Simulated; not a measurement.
# BaFeO6P2, LDA +U: a self-consistent calculation at fixed positions

Program: an electronic-structure code (development build), plane waves with its own PAW datasets. The cell is a known structure type with other elements put in, at an estimated volume. It was generated, and needn't be a real material.

## Input

Lengths are in Å, energies in eV and positions fractional. Keys for the starting density, mixing and convergence are left out.

```yaml
crystal:
  lattice:
    - [5.23863648, 0.0, 0.0]
    - [-2.61931824, 4.53679499, 0.0]
    - [-2.61931824, 1.51226466, 5.82597777]
  symmetry: { detect: false, time_reversal: true }
  atoms:
    - { symbol: Ba, position: [0.5, 0.5, 0.5] }
    - { symbol: Fe, position: [0.0, 0.0, 0.0], spin: 4.0 }
    - { symbol: O, position: [0.11132, 0.44932, 0.77334] }
    - { symbol: O, position: [0.55068, 0.88866, 0.77334] }
    - { symbol: O, position: [0.11134, 0.88868, 0.77334] }
    - { symbol: O, position: [0.44932, 0.11132, 0.22666] }
    - { symbol: O, position: [0.88866, 0.55068, 0.22666] }
    - { symbol: O, position: [0.88868, 0.11134, 0.22666] }
    - { symbol: P, position: [0.26072, 0.73928, 0.78216] }
    - { symbol: P, position: [0.73928, 0.26072, 0.21784] }
kpoints:
  mp_grid: { grid: [4, 4, 3], shift: [0.0, 0.0, 0.0] }
magnetization:
  spin_polarized: true
scf:
  occupations: { method: methfessel_paxton, width: 0.1022 }
  lower_state_search: standard
hamiltonian:
  pseudopotentials: { kind: paw }
  xc: lda
  hubbard:
    projectors: all-electron-ortho-atomic
    sites: [{ species: Fe, l: d, u_eff: 2.37 }]
    double_counting: amf
basis:
  ecutwfc: 420
```

## Result

- Free energy: -14977.9350 eV per cell, -1497.7935 eV per atom (its zero depends on the PAW datasets)
- Energy extrapolated to zero smearing: -14977.9353 eV per cell
- Valence electrons: 72
- k-points at the start of the run: 26
- Spin: collinear
- Total spin moment of the cell: about 3.0 μB

Electrons near each atom are the smooth valence density's integral over a sphere (radii in Å: Ba 1.40, Fe 1.40, O 0.95, P 1.39). The spheres may overlap, only waves up to 11 Å⁻¹ are summed, and the values aren't ionic charges. The spin moments are the program's own, from other spheres that don't overlap.

| Atom | Electrons | Spin moment, μB |
|---|---|---|
| Ba 1 | 7.29 | 0.00 |
| Fe 2 | 15.51 | 2.62 |
| O 3 | 6.10 | 0.01 |
| O 4 | 6.10 | 0.01 |
| O 5 | 6.10 | 0.01 |
| O 6 | 6.10 | 0.01 |
| O 7 | 6.10 | 0.01 |
| O 8 | 6.10 | 0.01 |
| P 9 | 12.09 | 0.00 |
| P 10 | 12.09 | 0.00 |

Eigenvalues of the Hubbard occupation matrices (spin up; spin down):

- Fe 2 3d: 0.94 0.95 0.98 0.98 0.99; 0.02 0.06 0.06 0.88 0.95

Long-wave Fourier components of the smooth valence density, as its integral over the cell times exp(-iG·r), in electrons:

| h k l | d, Å | Re | Im |
|---|---|---|---|
| 0 0 1 | 5.826 | 13.7 | 0.00 |
| 0 1 0 | 4.391 | 13.6 | 0.00 |
| 1 0 0 | 4.391 | 13.6 | 0.00 |
| 1 -1 -1 | 4.391 | 13.6 | 0.00 |
| 0 1 1 | 4.027 | 4.03 | 0.00 |
| 1 0 -1 | 4.027 | 4.03 | 0.00 |
| 1 -1 0 | 4.027 | 4.07 | 0.00 |
| 0 1 -1 | 3.147 | 28.6 | 0.00 |
| 1 0 1 | 3.147 | 28.6 | 0.00 |
| 1 -1 -2 | 3.147 | 28.6 | 0.00 |
| 0 0 2 | 2.913 | -13.8 | 0.00 |
| 0 1 2 | 2.769 | -0.02 | 0.00 |
| 1 0 -2 | 2.769 | -0.02 | 0.00 |
| 1 -1 1 | 2.769 | 0.08 | 0.00 |

This state isn't known to be the ground state.
